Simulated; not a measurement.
# Sr2C2O6, a composed functional: a self-consistent calculation at fixed positions

Program: an electronic-structure code (development build), plane waves with its own PAW datasets. The cell is a known structure type with other elements put in, at an estimated volume. It was generated, and needn't be a real material.

## Input

Lengths are in Å, energies in eV and positions fractional. Keys for the starting density, mixing and convergence are left out.

```yaml
crystal:
  lattice:
    - [5.179482, 0.0, 0.0]
    - [-2.589741, 4.485565, 0.0]
    - [-2.589741, 1.495185, 5.905462]
  atoms:
    - { symbol: Sr, position: [0.0, 0.0, 0.0] }
    - { symbol: Sr, position: [0.5, 0.5, 0.5] }
    - { symbol: C, position: [0.25, 0.75, 0.75] }
    - { symbol: C, position: [0.75, 0.25, 0.25] }
    - { symbol: O, position: [0.4965, 0.75, 0.75] }
    - { symbol: O, position: [0.25, 0.9965, 0.75] }
    - { symbol: O, position: [0.0035, 0.5035, 0.75] }
    - { symbol: O, position: [0.5035, 0.25, 0.25] }
    - { symbol: O, position: [0.75, 0.0035, 0.25] }
    - { symbol: O, position: [0.9965, 0.4965, 0.25] }
kpoints:
  mp_grid: { grid: [4, 4, 3], shift: [0.5, 0.5, 0.0] }
magnetization:
  spin_polarized: false
scf:
  occupations: { method: fermi_dirac }
  lower_state_search: "off"
hamiltonian:
  pseudopotentials: { kind: paw }
  xc:
    exchange: { pbe: { weight: 1.0, kappa: 0.921, mu: 0.1895 } }
    correlation: lyp
basis:
  ecutwfc: 420
```

## Result

- Free energy: -10958.1346 eV per cell, -1095.8135 eV per atom (its zero depends on the PAW datasets)
- Energy extrapolated to zero smearing: -10958.1346 eV per cell
- Valence electrons: 64
- k-points at the start of the run: 16
- Spin: not polarised

Electrons near each atom are the smooth valence density's integral over a sphere (radii in Å: Sr 1.40, C 1.06, O 0.95). The spheres may overlap, only waves up to 11 Å⁻¹ are summed, and the values aren't ionic charges.

| Atom | Electrons |
|---|---|
| Sr 1 | 8.10 |
| Sr 2 | 8.10 |
| C 3 | 6.08 |
| C 4 | 6.08 |
| O 5 | 6.00 |
| O 6 | 6.00 |
| O 7 | 6.00 |
| O 8 | 6.00 |
| O 9 | 6.00 |
| O 10 | 6.00 |

Long-wave Fourier components of the smooth valence density, as the integral over the cell of the density times exp(-iG·r), in electrons:

| h k l | d, Å | Re | Im |
|---|---|---|---|
| 0 1 1 | 4.002 | -3.60 | 0.00 |
| 1 0 -1 | 4.002 | -3.60 | 0.00 |
| 1 -1 0 | 4.002 | -3.60 | 0.00 |
| 1 -1 -2 | 3.152 | 23.8 | 0.00 |
| 0 1 -1 | 3.152 | 23.8 | 0.00 |
| 1 0 1 | 3.152 | 23.8 | 0.00 |
| 0 0 2 | 2.953 | -21.7 | 0.00 |
| 1 1 0 | 2.590 | 3.14 | 0.00 |
| 1 -2 -1 | 2.590 | 3.14 | 0.00 |
| 2 -1 -1 | 2.590 | 3.14 | 0.00 |
| 1 1 1 | 2.372 | 14.7 | 0.00 |
| 1 -2 -2 | 2.372 | -14.7 | 0.00 |
| 1 1 -1 | 2.372 | -14.7 | 0.00 |
| 1 -2 0 | 2.372 | 14.7 | 0.00 |

This state isn't known to be the ground state.
